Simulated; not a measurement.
# Cs2FeF6Na, PBE: a self-consistent calculation at fixed positions

Program: an electronic-structure code (development build), plane waves with its own PAW datasets. The cell is strained, with displaced atoms. It was generated, and needn't be a real material.

## Input

Lengths are in Å, energies in eV and positions fractional. Keys for the starting density, mixing and convergence are left out.

```yaml
crystal:
  lattice:
    - [-0.039359, 4.311687, 4.456282]
    - [4.368911, -0.034196, 4.451119]
    - [4.35032, 4.287933, -0.015606]
  atoms:
    - { symbol: Cs, position: [0.234492, 0.268469, 0.232679] }
    - { symbol: Cs, position: [0.751615, 0.746444, 0.74713] }
    - { symbol: Fe, position: [0.998366, 0.01502, 0.982833] }
    - { symbol: F, position: [0.788082, 0.225653, 0.224751] }
    - { symbol: F, position: [0.210761, 0.783638, 0.226743] }
    - { symbol: F, position: [0.20078, 0.793973, 0.776276] }
    - { symbol: F, position: [0.759615, 0.218826, 0.786982] }
    - { symbol: F, position: [0.211967, 0.217114, 0.785574] }
    - { symbol: F, position: [0.778931, 0.78219, 0.210181] }
    - { symbol: Na, position: [0.501847, 0.50325, 0.485739] }
kpoints:
  mp_grid: { grid: [4, 4, 4], shift: [0.5, 0.5, 0.5] }
magnetization:
  spin_polarized: false
scf:
  occupations: { method: gaussian, width: 0.051 }
  lower_state_search: "off"
hamiltonian:
  pseudopotentials: { kind: paw }
  xc: pbe
basis:
  ecutwfc: 420
```

## Result

- Free energy: -22166.3584 eV per cell, -2216.6358 eV per atom (its zero depends on the PAW datasets)
- Energy extrapolated to zero smearing: -22166.3342 eV per cell
- Valence electrons: 85
- k-points at the start of the run: 32
- Spin: not polarised

Electrons near each atom are the smooth valence density's integral over a sphere (radii in Å: Cs 1.40, Fe 1.40, F 0.96, Na 1.40). The spheres may overlap, only waves up to 11 Å⁻¹ are summed, and the values aren't ionic charges.

| Atom | Electrons |
|---|---|
| Cs 1 | 6.72 |
| Cs 2 | 6.72 |
| Fe 3 | 16.42 |
| F 4 | 6.69 |
| F 5 | 6.68 |
| F 6 | 6.70 |
| F 7 | 6.70 |
| F 8 | 6.71 |
| F 9 | 6.68 |
| Na 10 | 8.23 |

Long-wave Fourier components of the smooth valence density, as the integral over the cell of the density times exp(-iG·r), in electrons:

| h k l | d, Å | Re | Im |
|---|---|---|---|
| 1 0 0 | 5.090 | 14.9 | 0.69 |
| 0 1 0 | 5.082 | 13.2 | -1.25 |
| 0 0 1 | 5.052 | 14.1 | 0.66 |
| 1 1 1 | 5.028 | 11.1 | -0.01 |
| 1 1 0 | 4.462 | 23.8 | -0.94 |
| 0 1 1 | 4.379 | 23.8 | 0.85 |
| 1 0 1 | 4.317 | 23.5 | 1.37 |
| 1 0 -1 | 3.133 | 15.4 | -0.96 |
| 1 2 1 | 3.118 | 14.8 | 0.41 |
| 0 1 -1 | 3.106 | 14.9 | -4.66 |
| 2 1 1 | 3.099 | 14.5 | -0.80 |
| 1 -1 0 | 3.095 | 15.3 | 0.10 |
| 1 1 2 | 3.054 | 13.8 | 4.25 |
| 2 1 0 | 2.683 | 2.38 | -0.66 |

This state isn't known to be the ground state. Spin polarisation was switched off, and a magnetic state may lie much lower.
